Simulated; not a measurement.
# Li2Be2B2O6H, PBE: a self-consistent calculation at fixed positions

Program: an electronic-structure code (development build), plane waves with its own PAW datasets. The cell is a crystal's, with a point defect. It was generated, and needn't be a real material.

## Input

Lengths are in Å, energies in eV and positions fractional. Keys for the starting density, mixing and convergence are left out.

```yaml
crystal:
  lattice:
    - [4.79955, 0.000361, -0.000577]
    - [2.355887, 4.251703, -0.000771]
    - [1.888106, 1.546649, 5.606816]
  atoms:
    - { symbol: Li, position: [0.772559, 0.118355, 0.138643] }
    - { symbol: Li, position: [0.234466, 0.903038, 0.811643] }
    - { symbol: Be, position: [0.361193, 0.739223, 0.330855] }
    - { symbol: Be, position: [0.602194, 0.282977, 0.647975] }
    - { symbol: B, position: [0.061218, 0.419438, 0.263961] }
    - { symbol: B, position: [0.9377, 0.601619, 0.74722] }
    - { symbol: O, position: [0.121724, 0.704631, 0.20982] }
    - { symbol: O, position: [0.870552, 0.308213, 0.78796] }
    - { symbol: O, position: [0.325836, 0.088968, 0.247919] }
    - { symbol: O, position: [0.676985, 0.897576, 0.748312] }
    - { symbol: O, position: [0.221104, 0.576277, 0.680327] }
    - { symbol: O, position: [0.761196, 0.408949, 0.343873] }
    - { symbol: H, position: [0.197202, 0.332015, 0.000981] }
kpoints:
  mp_grid: { grid: [4, 5, 3], shift: [0.5, 0.0, 0.5] }
magnetization:
  spin_polarized: false
scf:
  occupations: { method: fermi_dirac }
  lower_state_search: "off"
hamiltonian:
  pseudopotentials: { kind: paw }
  xc: pbe
total_charge: 1
basis:
  ecutwfc: 420
```

## Result

- Free energy: -4342.2630 eV per cell, -334.0202 eV per atom (its zero depends on the PAW datasets)
- Energy extrapolated to zero smearing: -4342.2613 eV per cell
- Valence electrons: 52
- k-points at the start of the run: 30
- Spin: not polarised

Electrons near each atom are the smooth valence density's integral over a sphere (radii in Å: Li 1.40, Be 1.31, B 1.15, O 0.95, H 0.66). The spheres may overlap, only waves up to 11 Å⁻¹ are summed, and the values aren't ionic charges.

| Atom | Electrons |
|---|---|
| Li 1 | 3.31 |
| Li 2 | 3.31 |
| Be 3 | 3.62 |
| Be 4 | 3.37 |
| B 5 | 4.50 |
| B 6 | 5.41 |
| O 7 | 5.82 |
| O 8 | 5.75 |
| O 9 | 5.75 |
| O 10 | 5.88 |
| O 11 | 5.99 |
| O 12 | 5.87 |
| H 13 | 0.43 |

Long-wave Fourier components of the smooth valence density, as its integral over the cell times exp(-iG·r), in electrons:

| h k l | d, Å | Re | Im |
|---|---|---|---|
| 0 0 1 | 5.607 | -1.01 | 0.91 |
| 1 0 0 | 4.145 | 6.63 | -0.17 |
| 0 1 0 | 4.099 | -3.65 | -0.45 |
| 1 1 1 | 3.971 | -3.39 | -0.47 |
| 0 1 1 | 3.829 | 1.76 | -0.89 |
| 1 1 0 | 3.824 | 0.18 | 0.11 |
| 1 0 1 | 3.619 | -3.79 | -0.46 |
| 1 0 -1 | 3.106 | 6.59 | -1.04 |
| 0 1 -1 | 2.956 | 7.59 | 0.31 |
| 1 1 2 | 2.863 | 15.9 | 0.26 |
| 0 0 2 | 2.804 | -24.3 | -0.08 |
| 1 1 -1 | 2.702 | 2.04 | 1.47 |
| 0 1 2 | 2.668 | 4.23 | -2.85 |
| 1 0 2 | 2.515 | -9.46 | 1.18 |

This state isn't known to be the ground state.
